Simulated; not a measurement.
# Br4Pt2Cl2, a composed functional: a self-consistent calculation at fixed positions

Program: an electronic-structure code (development build), plane waves with its own PAW datasets. The cell is a known structure type with other elements put in, then strained and with its atoms displaced. It was generated, and needn't be a real material.

## Input

Lengths are in Å, energies in eV and positions fractional. Keys for the starting density, mixing and convergence are left out.

```yaml
crystal:
  lattice:
    - [4.006806, -0.000481, 0.005956]
    - [2.004113, -5.873333, -0.005652]
    - [-0.012998, -0.01276, -8.770348]
  atoms:
    - { symbol: Br, position: [0.600238, 0.785707, 0.951395] }
    - { symbol: Br, position: [0.396847, 0.224564, 0.445312] }
    - { symbol: Br, position: [0.372387, 0.223775, 0.044569] }
    - { symbol: Br, position: [0.606718, 0.780594, 0.55641] }
    - { symbol: Pt, position: [0.074903, 0.822908, 0.741483] }
    - { symbol: Pt, position: [0.923328, 0.168196, 0.248249] }
    - { symbol: Cl, position: [0.856256, 0.321884, 0.748121] }
    - { symbol: Cl, position: [0.152932, 0.678881, 0.249781] }
kpoints:
  mp_grid: { grid: [5, 3, 2], shift: [0.5, 0.0, 0.5] }
magnetization:
  spin_polarized: false
scf:
  occupations: { method: fermi_dirac }
  lower_state_search: "off"
hamiltonian:
  pseudopotentials: { kind: paw }
  xc: { exchange: { rpw86: 0.75, b88: 0.25 }, correlation: lyp }
basis:
  ecutwfc: 420
```

## Result

- Free energy: -38588.4175 eV per cell, -4823.5522 eV per atom (its zero depends on the PAW datasets)
- Energy extrapolated to zero smearing: -38588.2529 eV per cell
- Valence electrons: 78
- k-points at the start of the run: 15
- Spin: not polarised

Electrons near each atom are the smooth valence density's integral over a sphere (radii in Å: Br 1.40, Pt 1.40, Cl 1.28). The spheres may overlap, only waves up to 11 Å⁻¹ are summed, and the values aren't ionic charges.

| Atom | Electrons |
|---|---|
| Br 1 | 5.93 |
| Br 2 | 5.94 |
| Br 3 | 5.93 |
| Br 4 | 5.98 |
| Pt 5 | 16.61 |
| Pt 6 | 16.58 |
| Cl 7 | 6.06 |
| Cl 8 | 6.06 |

Long-wave Fourier components of the smooth valence density, as its integral over the cell times exp(-iG·r), in electrons:

| h k l | d, Å | Re | Im |
|---|---|---|---|
| 0 0 1 | 8.770 | -0.56 | 0.19 |
| 0 1 0 | 5.873 | 13.3 | 0.32 |
| 0 1 1 | 4.887 | -21.9 | -1.38 |
| 0 1 -1 | 4.873 | 21.8 | -0.22 |
| 0 0 2 | 4.385 | -23.7 | -1.81 |
| 1 1 0 | 3.792 | 13.4 | 0.39 |
| 1 0 0 | 3.792 | 16.3 | -0.46 |
| 0 1 2 | 3.519 | -4.13 | -1.07 |
| 0 1 -2 | 3.509 | -7.12 | 0.14 |
| 1 0 -1 | 3.485 | -1.97 | -0.24 |
| 1 1 -1 | 3.483 | 2.82 | -0.07 |
| 1 1 1 | 3.479 | -4.49 | -1.62 |
| 1 0 1 | 3.476 | 1.33 | -0.12 |
| 0 2 0 | 2.937 | -25.9 | -0.22 |

This state isn't known to be the ground state.
